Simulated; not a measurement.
# SAu3, r2SCAN50: a self-consistent calculation at fixed positions

Program: an electronic-structure code (development build), plane waves with its own PAW datasets. The system is an isolated atom, molecule or cluster in a periodic box.

## Input

Lengths are in Å, energies in eV and positions fractional. Keys for the starting density, mixing and convergence are left out.

```yaml
crystal:
  lattice:
    - [10.026309, 0.0, 0.0]
    - [0.0, 11.188968, 0.0]
    - [0.0, 0.0, 11.057481]
  atoms:
    - { symbol: S, position: [0.586787947, 0.547848546, 0.467000719] }
    - { symbol: Au, position: [0.446339043, 0.528284597, 0.625322266] }
    - { symbol: Au, position: [0.413212053, 0.629725304, 0.374677734] }
    - { symbol: Au, position: [0.498761334, 0.370274696, 0.4118271] }
kpoints:
  mp_grid: { grid: [1, 1, 1], shift: [0, 0, 0] }
magnetization:
  spin_polarized: true
scf:
  occupations: { method: fermi_dirac }
hamiltonian:
  pseudopotentials: { kind: paw }
  xc: r2scan50
basis:
  ecutwfc: 500
```

## Result

- Free energy: -40372.2573 eV per cell, -10093.0643 eV per atom (its zero depends on the PAW datasets)
- Energy extrapolated to zero smearing: -40372.2573 eV per cell
- Valence electrons: 63
- k-points at the start of the run: 1
- Spin: collinear
- Total spin moment of the cell: about 1.0 μB

Electrons near each atom are the smooth valence density's integral over a sphere (radii in Å: S 1.32, Au 1.40). The spheres may overlap, only waves up to 11 Å⁻¹ are summed, and the values aren't ionic charges. The spin moments are the program's own, from other spheres that don't overlap.

| Atom | Electrons | Spin moment, μB |
|---|---|---|
| S 1 | 5.61 | 0.14 |
| Au 2 | 17.81 | 0.02 |
| Au 3 | 17.84 | 0.02 |
| Au 4 | 17.87 | 0.13 |

Long-wave Fourier components of the smooth valence density, as its integral over the cell times exp(-iG·r), in electrons:

| h k l | d, Å | Re | Im |
|---|---|---|---|
| 0 1 0 | 11.189 | -48.3 | 4.62 |
| 0 0 1 | 11.057 | -47.0 | -10.9 |
| 1 0 0 | 10.026 | -55.5 | -12.4 |
| 0 1 1 | 7.865 | 36.2 | 2.02 |
| 0 1 -1 | 7.865 | 35.7 | -5.56 |
| 1 1 0 | 7.467 | 49.1 | 6.97 |
| 1 -1 0 | 7.467 | 36.1 | 11.5 |
| 1 0 1 | 7.428 | 39.6 | 17.0 |
| 1 0 -1 | 7.428 | 43.3 | -1.28 |
| 1 1 1 | 6.188 | -35.2 | -12.0 |
| 1 1 -1 | 6.188 | -36.8 | 0.75 |
| 1 -1 1 | 6.188 | -28.4 | -5.31 |
| 1 -1 -1 | 6.188 | -26.6 | -6.42 |
| 0 2 0 | 5.595 | 17.1 | -8.21 |

This state isn't known to be the ground state.
